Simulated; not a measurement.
# TmF2, LDA +U with spin-orbit coupling: a self-consistent calculation at fixed positions

Program: an electronic-structure code (development build), plane waves with its own PAW datasets. The cell is a known structure type with other elements put in, at an estimated volume, with no exact symmetry. It was generated, and needn't be a real material.

## Input

Lengths are in Å, energies in eV and positions fractional. Keys for the starting density, mixing and convergence are left out.

```yaml
crystal:
  lattice:
    - [0.0, 2.75661687, 2.75661687]
    - [2.75661687, 0.0, 2.75661687]
    - [2.75661687, 2.75661687, 0.0]
  atoms:
    - { symbol: Tm, position: [0.007654201, 0.019057184, 0.988708692] }
    - { symbol: F, position: [0.265977355, 0.249773837, 0.196061615] }
    - { symbol: F, position: [0.743354551, 0.75331895, 0.740392899] }
kpoints:
  mp_grid: { grid: [6, 6, 6], shift: [0.0, 0.0, 0.0] }
magnetization:
  noncollinear: true
  spin_orbit: true
scf:
  occupations: { method: fermi_dirac, width: 0.0107 }
hamiltonian:
  pseudopotentials: { kind: paw_fr }
  xc: lda
  hubbard:
    projectors: all-electron-ortho-atomic
    sites: [{ species: Tm, l: f, u: 5.17, j: 0.32 }]
basis:
  ecutwfc: 420
```

## Result

- Free energy: -14288.3588 eV per cell, -4762.7863 eV per atom (its zero depends on the PAW datasets)
- Energy extrapolated to zero smearing: -14288.3533 eV per cell
- Valence electrons: 37
- k-points at the start of the run: 112
- Spin: spinor wavefunctions, with every site's spin moment under 0.01 μB

Electrons near each atom are the smooth valence density's integral over a sphere (radii in Å: Tm 1.40, F 0.96). The spheres may overlap, only waves up to 11 Å⁻¹ are summed, and the values aren't ionic charges.

| Atom | Electrons |
|---|---|
| Tm 1 | 20.99 |
| F 2 | 6.72 |
| F 3 | 6.71 |

Eigenvalues of the Hubbard occupation matrices (spin and orbital together):

- Tm 1 4f: 0.43 0.43 1.00 1.00 1.00 1.00 1.00 1.00 1.00 1.00 1.00 1.00 1.00 1.00

Long-wave Fourier components of the smooth valence density, as its integral over the cell times exp(-iG·r), in electrons:

| h k l | d, Å | Re | Im |
|---|---|---|---|
| 0 0 1 | 3.183 | 17.9 | 1.48 |
| 0 1 0 | 3.183 | 16.4 | -1.96 |
| 1 0 0 | 3.183 | 15.6 | -0.77 |
| 1 1 1 | 3.183 | 15.5 | -1.72 |
| 0 1 1 | 2.757 | 4.96 | -2.70 |
| 1 0 1 | 2.757 | 4.84 | -1.43 |
| 1 1 0 | 2.757 | 4.48 | -2.12 |
| 0 1 -1 | 1.949 | 18.7 | -3.76 |
| 1 0 -1 | 1.949 | 18.7 | -3.08 |
| 1 1 2 | 1.949 | 18.5 | 2.37 |
| 1 -1 0 | 1.949 | 19.1 | 0.67 |
| 1 2 1 | 1.949 | 18.8 | -1.29 |
| 2 1 1 | 1.949 | 19.0 | -0.63 |
| 1 1 -1 | 1.662 | 8.05 | -1.96 |

A later search on this cell and these settings reached a state 458 meV per atom lower, so the state above isn't the ground state. An open f shell has many self-consistent states, and a run often ends in a higher one.
